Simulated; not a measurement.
# La9Bi9, PBE: a self-consistent calculation at fixed positions

Program: an electronic-structure code (development build), plane waves with its own PAW datasets. The cell is a slab in vacuum. It was generated, and needn't be a real material.

## Input

Lengths are in Å, energies in eV and positions fractional. Keys for the starting density, mixing and convergence are left out.

```yaml
crystal:
  lattice:
    - [4.686626, 0.0, 0.0]
    - [-0.225558, -4.839605, 0.0]
    - [0.0, 0.0, 37.431453]
  atoms:
    - { symbol: La, position: [0.247105, 0.778892, 0.04581] }
    - { symbol: La, position: [0.682424, 0.252827, 0.132619] }
    - { symbol: La, position: [0.155636, 0.723203, 0.224296] }
    - { symbol: La, position: [0.68899, 0.209189, 0.314564] }
    - { symbol: La, position: [0.131239, 0.766968, 0.398496] }
    - { symbol: La, position: [0.62125, 0.198869, 0.49327] }
    - { symbol: La, position: [0.113897, 0.702614, 0.579647] }
    - { symbol: La, position: [0.567955, 0.194272, 0.670379] }
    - { symbol: La, position: [0.046567, 0.689656, 0.759504] }
    - { symbol: Bi, position: [0.742741, 0.263802, 0.04816] }
    - { symbol: Bi, position: [0.222176, 0.739987, 0.135589] }
    - { symbol: Bi, position: [0.681271, 0.240743, 0.223158] }
    - { symbol: Bi, position: [0.183764, 0.695354, 0.310437] }
    - { symbol: Bi, position: [0.652665, 0.216139, 0.400551] }
    - { symbol: Bi, position: [0.133535, 0.722042, 0.493038] }
    - { symbol: Bi, position: [0.60072, 0.196098, 0.58284] }
    - { symbol: Bi, position: [0.109417, 0.69009, 0.676492] }
    - { symbol: Bi, position: [0.566858, 0.17449, 0.754469] }
kpoints:
  mp_grid: { grid: [4, 4, 1], shift: [0.0, 0.5, 0.0] }
magnetization:
  spin_polarized: false
scf:
  occupations: { method: gaussian, width: 0.0225 }
  lower_state_search: "off"
hamiltonian:
  pseudopotentials: { kind: paw }
  xc: pbe
basis:
  ecutwfc: 420
```

## Result

- Free energy: -167836.4698 eV per cell, -9324.2483 eV per atom (its zero depends on the PAW datasets)
- Energy extrapolated to zero smearing: -167836.4697 eV per cell
- Valence electrons: 234
- k-points at the start of the run: 8
- Spin: not polarised

Electrons near each atom are the smooth valence density's integral over a sphere (radii in Å: La 1.40, Bi 1.40). The spheres may overlap, only waves up to 11 Å⁻¹ are summed, and the values aren't ionic charges.

| Atom | Electrons |
|---|---|
| La 1 | 8.12 |
| La 2 | 8.16 |
| La 3 | 8.15 |
| La 4 | 8.14 |
| La 5 | 8.14 |
| La 6 | 8.13 |
| La 7 | 8.13 |
| La 8 | 8.17 |
| La 9 | 8.16 |
| Bi 10 | 13.00 |
| Bi 11 | 13.02 |
| Bi 12 | 13.01 |
| Bi 13 | 13.03 |
| Bi 14 | 13.04 |
| Bi 15 | 13.02 |
| Bi 16 | 13.03 |
| Bi 17 | 13.02 |
| Bi 18 | 13.00 |

Long-wave Fourier components of the smooth valence density, as its integral over the cell times exp(-iG·r), in electrons:

| h k l | d, Å | Re | Im |
|---|---|---|---|
| 0 0 1 | 37.431 | -43.7 | -31.2 |
| 0 0 2 | 18.716 | -17.7 | -43.8 |
| 0 0 3 | 12.477 | 10.1 | -31.8 |
| 0 0 4 | 9.358 | 13.4 | -10.2 |
| 0 0 5 | 7.486 | -4.54 | 3.92 |
| 0 0 6 | 6.239 | -11.9 | -12.9 |
| 0 0 7 | 5.347 | -5.93 | -15.5 |
| 0 1 0 | 4.840 | 2.89 | -4.32 |
| 0 1 1 | 4.800 | -1.84 | 0.15 |
| 0 1 -1 | 4.800 | -4.59 | -6.17 |
| 0 1 2 | 4.686 | 3.16 | 1.00 |
| 0 1 -2 | 4.686 | 2.64 | -3.61 |
| 1 0 0 | 4.681 | -4.81 | 1.44 |
| 0 0 8 | 4.679 | 4.91 | -16.7 |

This state isn't known to be the ground state.
